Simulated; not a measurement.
# S2Tm2F2, PBE: a self-consistent calculation at fixed positions

Program: an electronic-structure code (development build), plane waves with its own PAW datasets. The cell is a known structure type with other elements put in, at an estimated volume. It was generated, and needn't be a real material.

## Input

Lengths are in Å, energies in eV and positions fractional. Keys for the starting density, mixing and convergence are left out.

```yaml
crystal:
  lattice:
    - [3.84586806, 0.0, 0.0]
    - [0.0, 3.84586806, 0.0]
    - [0.0, 0.0, 6.6915591]
  atoms:
    - { symbol: S, position: [0.25, 0.25, 0.6493], spin: 0.0 }
    - { symbol: S, position: [0.75, 0.75, 0.3507], spin: 0.0 }
    - { symbol: Tm, position: [0.25, 0.25, 0.22921], spin: 2.0 }
    - { symbol: Tm, position: [0.75, 0.75, 0.77079], spin: -2.0 }
    - { symbol: F, position: [0.75, 0.25, 0.0], spin: 0.0 }
    - { symbol: F, position: [0.25, 0.75, 0.0], spin: 0.0 }
kpoints:
  mp_grid: { grid: [5, 5, 3], shift: [0.0, 0.0, 0.5] }
magnetization:
  spin_polarized: true
scf:
  occupations: { method: fermi_dirac, width: 0.0346 }
hamiltonian:
  pseudopotentials: { kind: paw }
  xc: pbe
basis:
  ecutwfc: 420
```

## Result

- Free energy: -29254.4126 eV per cell, -4875.7354 eV per atom (its zero depends on the PAW datasets)
- Energy extrapolated to zero smearing: -29254.3659 eV per cell
- Valence electrons: 72
- k-points at the start of the run: 38 (the crystal's symmetry wasn't imposed)
- Spin: collinear
- Total spin moment of the cell: about 0.0 μB

Electrons near each atom are the smooth valence density's integral over a sphere (radii in Å: S 1.32, Tm 1.40, F 0.96). The spheres may overlap, only waves up to 11 Å⁻¹ are summed, and the values aren't ionic charges. The spin moments are the program's own, from other spheres that don't overlap.

| Atom | Electrons | Spin moment, μB |
|---|---|---|
| S 1 | 5.36 | -0.03 |
| S 2 | 5.36 | 0.03 |
| Tm 3 | 20.71 | 1.67 |
| Tm 4 | 20.71 | -1.67 |
| F 5 | 6.71 | 0.00 |
| F 6 | 6.71 | 0.00 |

Long-wave Fourier components of the smooth valence density, as the integral over the cell of the density times exp(-iG·r), in electrons:

| h k l | d, Å | Re | Im |
|---|---|---|---|
| 0 0 1 | 6.692 | 12.6 | 0.00 |
| 0 0 2 | 3.346 | -22.5 | 0.00 |
| 0 1 1 | 3.334 | -27.8 | -0.01 |
| 0 1 -1 | 3.334 | 27.8 | 0.01 |
| 1 0 1 | 3.334 | -27.8 | 0.00 |
| 1 0 -1 | 3.334 | 27.8 | 0.00 |
| 1 1 0 | 2.719 | -23.5 | -0.02 |
| 1 -1 0 | 2.719 | 23.5 | -0.02 |
| 0 1 2 | 2.524 | -10.7 | 0.00 |
| 0 1 -2 | 2.524 | 10.7 | 0.00 |
| 1 0 2 | 2.524 | -10.7 | 0.00 |
| 1 0 -2 | 2.524 | 10.7 | 0.00 |
| 1 1 1 | 2.519 | 8.40 | 0.00 |
| 1 1 -1 | 2.519 | 8.40 | 0.00 |

This state isn't known to be the ground state. An open f shell has many self-consistent states, and a run often ends in a higher one.
